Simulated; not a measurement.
# Mn2Sn4Tl2, a composed functional: a self-consistent calculation at fixed positions

Program: an electronic-structure code (development build), plane waves with its own PAW datasets. The cell is a known structure type with other elements put in, then strained and with its atoms displaced. It was generated, and needn't be a real material.

## Input

Lengths are in Å, energies in eV and positions fractional. Keys for the starting density, mixing and convergence are left out.

```yaml
crystal:
  lattice:
    - [0.078634, 4.4981, -0.034391]
    - [4.46961, 0.078634, 0.07798]
    - [2.064627, 2.38076, -11.911552]
  atoms:
    - { symbol: Mn, position: [0.748987, 0.220898, 0.509342] }
    - { symbol: Mn, position: [0.206476, 0.790431, 0.475715] }
    - { symbol: Sn, position: [0.496623, 0.030641, 0.987672] }
    - { symbol: Sn, position: [0.973377, 0.449943, 0.995806] }
    - { symbol: Sn, position: [0.307562, 0.344133, 0.364856] }
    - { symbol: Sn, position: [0.668136, 0.642245, 0.647005] }
    - { symbol: Tl, position: [0.012359, 0.11811, 0.799469] }
    - { symbol: Tl, position: [0.893773, 0.835831, 0.210183] }
kpoints:
  mp_grid: { grid: [4, 4, 2], shift: [0.5, 0.0, 0.0] }
magnetization:
  spin_polarized: false
scf:
  occupations: { method: fermi_dirac }
  lower_state_search: "off"
hamiltonian:
  pseudopotentials: { kind: paw }
  xc:
    exchange: { pbe: { weight: 1.0, kappa: 0.929, mu: 0.1387 } }
    correlation: pbesol
basis:
  ecutwfc: 420
```

## Result

- Free energy: -54249.9278 eV per cell, -6781.2410 eV per atom (its zero depends on the PAW datasets)
- Energy extrapolated to zero smearing: -54249.6969 eV per cell
- Valence electrons: 112
- k-points at the start of the run: 16
- Spin: not polarised

Electrons near each atom are the smooth valence density's integral over a sphere (radii in Å: Mn 1.40, Sn 1.40, Tl 1.40). The spheres may overlap, only waves up to 11 Å⁻¹ are summed, and the values aren't ionic charges.

| Atom | Electrons |
|---|---|
| Mn 1 | 14.08 |
| Mn 2 | 14.14 |
| Sn 3 | 12.18 |
| Sn 4 | 12.17 |
| Sn 5 | 12.27 |
| Sn 6 | 12.14 |
| Tl 7 | 11.25 |
| Tl 8 | 11.17 |

Long-wave Fourier components of the smooth valence density, as its integral over the cell times exp(-iG·r), in electrons:

| h k l | d, Å | Re | Im |
|---|---|---|---|
| 0 0 1 | 11.927 | -12.3 | 0.46 |
| 0 0 2 | 5.963 | 26.9 | 6.41 |
| 1 0 1 | 4.431 | -4.08 | 2.54 |
| 0 1 0 | 4.418 | 5.03 | -4.28 |
| 1 0 0 | 4.405 | 11.0 | 6.38 |
| 0 1 1 | 4.361 | 9.61 | -2.78 |
| 0 0 3 | 3.976 | 1.57 | -0.95 |
| 0 1 -1 | 3.954 | 2.34 | -4.99 |
| 1 0 2 | 3.941 | 16.9 | -0.09 |
| 1 0 -1 | 3.886 | 16.6 | 3.52 |
| 0 1 2 | 3.836 | 16.3 | -4.60 |
| 0 1 -2 | 3.319 | -17.0 | -10.8 |
| 1 0 3 | 3.299 | -37.1 | -5.10 |
| 1 0 -2 | 3.245 | -29.1 | -5.10 |

This state isn't known to be the ground state.
